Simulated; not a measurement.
# Si2Ag2Gd, PBEsol: a self-consistent calculation at fixed positions

Program: an electronic-structure code (development build), plane waves with its own PAW datasets. The cell matches entry 1509806 of the Crystallography Open Database, at 0.999 times its volume per atom.

## Input

Lengths are in Å, energies in eV and positions fractional. Keys for the starting density, mixing and convergence are left out.

```yaml
crystal:
  lattice:
    - [0.0, 4.149925, 0.0]
    - [4.149925, 0.0, 0.0]
    - [2.074963, 2.074963, -5.353114]
  atoms:
    - { symbol: Si, position: [0.375, 0.375, 0.25] }
    - { symbol: Si, position: [0.625, 0.625, 0.75] }
    - { symbol: Ag, position: [0.75, 0.25, 0.5] }
    - { symbol: Ag, position: [0.25, 0.75, 0.5] }
    - { symbol: Gd, position: [0.0, 0.0, 0.0] }
kpoints:
  mp_grid: { grid: [5, 5, 4], shift: [0.0, 0.0, 0.0] }
magnetization:
  spin_polarized: false
scf:
  occupations: { method: gaussian, width: 0.0243 }
  lower_state_search: "off"
hamiltonian:
  pseudopotentials: { kind: paw }
  xc: pbesol
basis:
  ecutwfc: 420
```

## Result

- Free energy: -25509.7355 eV per cell, -5101.9471 eV per atom (its zero depends on the PAW datasets)
- Energy extrapolated to zero smearing: -25509.7206 eV per cell
- Valence electrons: 64
- k-points at the start of the run: 33
- Spin: not polarised

Electrons near each atom are the smooth valence density's integral over a sphere (radii in Å: Si 1.40, Ag 1.40, Gd 1.40). The spheres may overlap, only waves up to 11 Å⁻¹ are summed, and the values aren't ionic charges.

| Atom | Electrons |
|---|---|
| Si 1 | 3.51 |
| Si 2 | 3.51 |
| Ag 3 | 18.43 |
| Ag 4 | 18.43 |
| Gd 5 | 15.80 |

Long-wave Fourier components of the smooth valence density, as its integral over the cell times exp(-iG·r), in electrons:

| h k l | d, Å | Re | Im |
|---|---|---|---|
| 0 0 1 | 5.353 | -18.2 | 0.00 |
| 0 1 0 | 3.869 | 9.98 | 0.00 |
| 1 0 0 | 3.869 | 9.98 | 0.00 |
| 0 1 1 | 3.869 | 9.99 | 0.00 |
| 1 0 1 | 3.869 | 9.99 | 0.00 |
| 1 1 1 | 2.934 | -12.5 | 0.00 |
| 1 -1 0 | 2.934 | -12.5 | 0.00 |
| 0 1 2 | 2.706 | 10.6 | 0.00 |
| 0 1 -1 | 2.706 | 10.6 | 0.00 |
| 1 0 2 | 2.706 | 10.6 | 0.00 |
| 1 0 -1 | 2.706 | 10.6 | 0.00 |
| 0 0 2 | 2.677 | 30.9 | 0.00 |
| 1 1 0 | 2.573 | 31.2 | 0.00 |
| 1 1 2 | 2.573 | 31.2 | 0.00 |

This state isn't known to be the ground state.
